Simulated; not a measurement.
# In4Ni2S8, r2SCAN: a self-consistent calculation at fixed positions

Program: an electronic-structure code (development build), plane waves with its own PAW datasets. The cell is a slab in vacuum. It was generated, and needn't be a real material.

## Input

Lengths are in Å, energies in eV and positions fractional. Keys for the starting density, mixing and convergence are left out.

```yaml
crystal:
  lattice:
    - [7.29876, 0.0, 0.0]
    - [0.058058, -10.516276, 0.0]
    - [0.0, 0.0, 19.22672614]
  atoms:
    - { symbol: In, position: [0.366362, 0.739581, 0.44209295] }
    - { symbol: In, position: [0.873954, 0.731178, 0.44945576] }
    - { symbol: In, position: [0.123707, 0.490071, 0.55005973] }
    - { symbol: In, position: [0.596744, 0.991954, 0.55128498] }
    - { symbol: Ni, position: [0.129189, 0.112326, 0.46456763] }
    - { symbol: Ni, position: [0.608742, 0.354166, 0.45178003] }
    - { symbol: S, position: [0.878968, 0.50374, 0.45872183] }
    - { symbol: S, position: [0.360336, 0.983797, 0.45056461] }
    - { symbol: S, position: [0.632173, 0.23205, 0.55790705] }
    - { symbol: S, position: [0.130808, 0.262089, 0.55237493] }
    - { symbol: S, position: [0.367071, 0.497054, 0.4429637] }
    - { symbol: S, position: [0.857389, 0.992418, 0.46077701] }
    - { symbol: S, position: [0.141432, 0.727761, 0.53420032] }
    - { symbol: S, position: [0.619796, 0.755274, 0.54651552] }
kpoints:
  mp_grid: { grid: [3, 2, 1], shift: [0.5, 0.0, 0.0] }
magnetization:
  spin_polarized: false
scf:
  occupations: { method: fermi_dirac }
  lower_state_search: "off"
hamiltonian:
  pseudopotentials: { kind: paw }
  xc: r2scan
efield:
  axis: 3
  dipole_correction: true
  amplitude: 0.222
basis:
  ecutwfc: 500
```

## Result

- Free energy: -41383.0894 eV per cell, -2955.9350 eV per atom (its zero depends on the PAW datasets)
- Energy extrapolated to zero smearing: -41382.8983 eV per cell
- Valence electrons: 136
- k-points at the start of the run: 4
- Spin: not polarised

Electrons near each atom are the smooth valence density's integral over a sphere (radii in Å: In 1.40, Ni 1.38, S 1.32). The spheres may overlap, only waves up to 11 Å⁻¹ are summed, and the values aren't ionic charges.

| Atom | Electrons |
|---|---|
| In 1 | 11.43 |
| In 2 | 11.41 |
| In 3 | 11.43 |
| In 4 | 11.38 |
| Ni 5 | 17.41 |
| Ni 6 | 17.12 |
| S 7 | 5.30 |
| S 8 | 5.32 |
| S 9 | 5.08 |
| S 10 | 5.18 |
| S 11 | 5.22 |
| S 12 | 5.18 |
| S 13 | 5.36 |
| S 14 | 5.25 |

Long-wave Fourier components of the smooth valence density, as its integral over the cell times exp(-iG·r), in electrons:

| h k l | d, Å | Re | Im |
|---|---|---|---|
| 0 0 1 | 19.227 | -128 | -9.75 |
| 0 1 0 | 10.516 | 0.02 | -0.33 |
| 0 0 2 | 9.613 | 105 | 18.1 |
| 0 1 1 | 9.226 | 2.22 | 2.01 |
| 0 1 -1 | 9.226 | -2.98 | -0.70 |
| 1 0 0 | 7.299 | -2.60 | -4.13 |
| 0 1 2 | 7.095 | -2.63 | -3.77 |
| 0 1 -2 | 7.095 | 5.36 | 0.72 |
| 1 0 1 | 6.824 | 1.20 | 5.03 |
| 1 0 -1 | 6.824 | 2.41 | 2.89 |
| 0 0 3 | 6.409 | -73.2 | -24.2 |
| 1 1 0 | 6.012 | -1.48 | 1.18 |
| 1 -1 0 | 5.981 | -2.55 | -1.95 |
| 1 0 2 | 5.813 | 1.22 | -5.32 |

This state isn't known to be the ground state.
